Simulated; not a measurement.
# Y2Rh6B2, a composed functional: a self-consistent calculation at fixed positions

Program: an electronic-structure code (development build), plane waves with its own PAW datasets. The cell is disordered. It was generated, and needn't be a real material.

## Input

Lengths are in Å, energies in eV and positions fractional. Keys for the starting density, mixing and convergence are left out.

```yaml
crystal:
  lattice:
    - [5.40723, -0.690174, -0.572271]
    - [0.540281, 5.228367, -0.150455]
    - [0.278582, -0.016458, 5.624839]
  atoms:
    - { symbol: "Y", position: [0.182714, 0.544172, 0.29254] }
    - { symbol: "Y", position: [0.669938, 0.573546, 0.598988] }
    - { symbol: Rh, position: [0.60357, 0.878888, 0.012001] }
    - { symbol: Rh, position: [0.149693, 0.959769, 0.991178] }
    - { symbol: Rh, position: [0.206506, 0.505396, 0.796454] }
    - { symbol: Rh, position: [0.827502, 0.079371, 0.680341] }
    - { symbol: Rh, position: [0.205303, 0.048789, 0.44686] }
    - { symbol: Rh, position: [0.59826, 0.385261, 0.062693] }
    - { symbol: B, position: [0.453504, 0.191293, 0.736147] }
    - { symbol: B, position: [0.857268, 0.216177, 0.319042] }
kpoints:
  mp_grid: { grid: [4, 4, 3], shift: [0.5, 0.0, 0.0] }
magnetization:
  spin_polarized: false
scf:
  occupations: { method: gaussian, width: 0.2837 }
  lower_state_search: "off"
hamiltonian:
  pseudopotentials: { kind: paw }
  xc: { exchange: { pbe: 0.73, rpw86: 0.27 }, correlation: vwn5 }
basis:
  ecutwfc: 420
```

## Result

- Free energy: -46922.0813 eV per cell, -4692.2081 eV per atom (its zero depends on the PAW datasets)
- Energy extrapolated to zero smearing: -46921.8926 eV per cell
- Valence electrons: 130
- k-points at the start of the run: 24
- Spin: not polarised

Electrons near each atom are the smooth valence density's integral over a sphere (radii in Å: Y 1.40, Rh 1.40, B 1.15). The spheres may overlap, only waves up to 11 Å⁻¹ are summed, and the values aren't ionic charges.

| Atom | Electrons |
|---|---|
| Y 1 | 9.16 |
| Y 2 | 9.11 |
| Rh 3 | 16.31 |
| Rh 4 | 16.32 |
| Rh 5 | 16.39 |
| Rh 6 | 16.58 |
| Rh 7 | 16.46 |
| Rh 8 | 16.49 |
| B 9 | 2.97 |
| B 10 | 2.77 |

Long-wave Fourier components of the smooth valence density, as its integral over the cell times exp(-iG·r), in electrons:

| h k l | d, Å | Re | Im |
|---|---|---|---|
| 0 0 1 | 5.621 | 16.8 | 13.7 |
| 1 0 0 | 5.471 | -1.52 | -8.86 |
| 0 1 0 | 5.255 | 11.6 | -5.28 |
| 1 0 -1 | 4.035 | -9.64 | -1.47 |
| 0 1 -1 | 3.893 | -2.04 | 8.03 |
| 1 -1 0 | 3.833 | 8.48 | 3.51 |
| 1 0 1 | 3.816 | -21.4 | 8.95 |
| 0 1 1 | 3.787 | 0.20 | 9.19 |
| 1 1 0 | 3.748 | 16.8 | -0.87 |
| 1 1 -1 | 3.205 | 15.2 | 5.27 |
| 1 -1 -1 | 3.195 | 13.5 | -2.16 |
| 1 -1 1 | 3.139 | -22.1 | -0.38 |
| 1 1 1 | 3.039 | -9.01 | 8.57 |
| 0 0 2 | 2.811 | 15.5 | -5.02 |

This state isn't known to be the ground state.
